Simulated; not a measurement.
# SrCs2F6, a composed functional: a self-consistent calculation at fixed positions

Program: an electronic-structure code (development build), plane waves with its own PAW datasets. The cell is a crystal's, with a point defect. It was generated, and needn't be a real material.

## Input

Lengths are in Å, energies in eV and positions fractional. Keys for the starting density, mixing and convergence are left out.

```yaml
crystal:
  lattice:
    - [3.295461, 5.599402, 0.001643]
    - [-3.286297, 5.594111, -0.103438]
    - [0.082224, -0.045987, 5.061628]
  atoms:
    - { symbol: Sr, position: [0.985069, 0.013479, 0.021242] }
    - { symbol: Cs, position: [0.323832, 0.345074, 0.710423] }
    - { symbol: Cs, position: [0.695029, 0.669542, 0.306823] }
    - { symbol: F, position: [0.163053, 0.68199, 0.189961] }
    - { symbol: F, position: [0.171143, 0.151474, 0.167322] }
    - { symbol: F, position: [0.659187, 0.172822, 0.189997] }
    - { symbol: F, position: [0.818738, 0.29835, 0.819008] }
    - { symbol: F, position: [0.297735, 0.85429, 0.820007] }
    - { symbol: F, position: [0.838023, 0.815761, 0.813841] }
kpoints:
  mp_grid: { grid: [3, 3, 4], shift: [0.0, 0.5, 0.5] }
magnetization:
  spin_polarized: false
scf:
  occupations: { method: cold, width: 0.033 }
  lower_state_search: "off"
hamiltonian:
  pseudopotentials: { kind: paw }
  xc: { exchange: { b88: 0.31, rpbe: 0.69 }, correlation: pbe }
basis:
  ecutwfc: 420
```

## Result

- Free energy: -19784.7427 eV per cell, -2198.3047 eV per atom (its zero depends on the PAW datasets)
- Energy extrapolated to zero smearing: -19784.7427 eV per cell
- Valence electrons: 70
- k-points at the start of the run: 18
- Spin: not polarised

Electrons near each atom are the smooth valence density's integral over a sphere (radii in Å: Sr 1.40, Cs 1.40, F 0.96). The spheres may overlap, only waves up to 11 Å⁻¹ are summed, and the values aren't ionic charges.

| Atom | Electrons |
|---|---|
| Sr 1 | 9.12 |
| Cs 2 | 6.71 |
| Cs 3 | 6.70 |
| F 4 | 6.63 |
| F 5 | 6.69 |
| F 6 | 6.65 |
| F 7 | 6.68 |
| F 8 | 6.64 |
| F 9 | 6.63 |

Long-wave Fourier components of the smooth valence density, as its integral over the cell times exp(-iG·r), in electrons:

| h k l | d, Å | Re | Im |
|---|---|---|---|
| 1 0 0 | 5.677 | 9.95 | 0.41 |
| 0 1 0 | 5.667 | 9.89 | -0.52 |
| 1 1 0 | 5.596 | 9.41 | 1.77 |
| 0 0 1 | 5.059 | 19.8 | -0.69 |
| 0 1 -1 | 3.845 | 12.2 | -0.97 |
| 1 0 1 | 3.812 | 8.39 | -0.79 |
| 1 1 -1 | 3.787 | 8.87 | -0.79 |
| 1 0 -1 | 3.743 | 11.3 | -0.67 |
| 1 1 1 | 3.719 | 12.0 | -0.26 |
| 0 1 1 | 3.706 | 9.21 | -2.07 |
| 1 -1 0 | 3.290 | 1.03 | -3.13 |
| 2 1 0 | 3.248 | 0.20 | -1.25 |
| 1 2 0 | 3.242 | 1.51 | -5.76 |
| 2 0 0 | 2.838 | -17.2 | -0.96 |

This state isn't known to be the ground state.
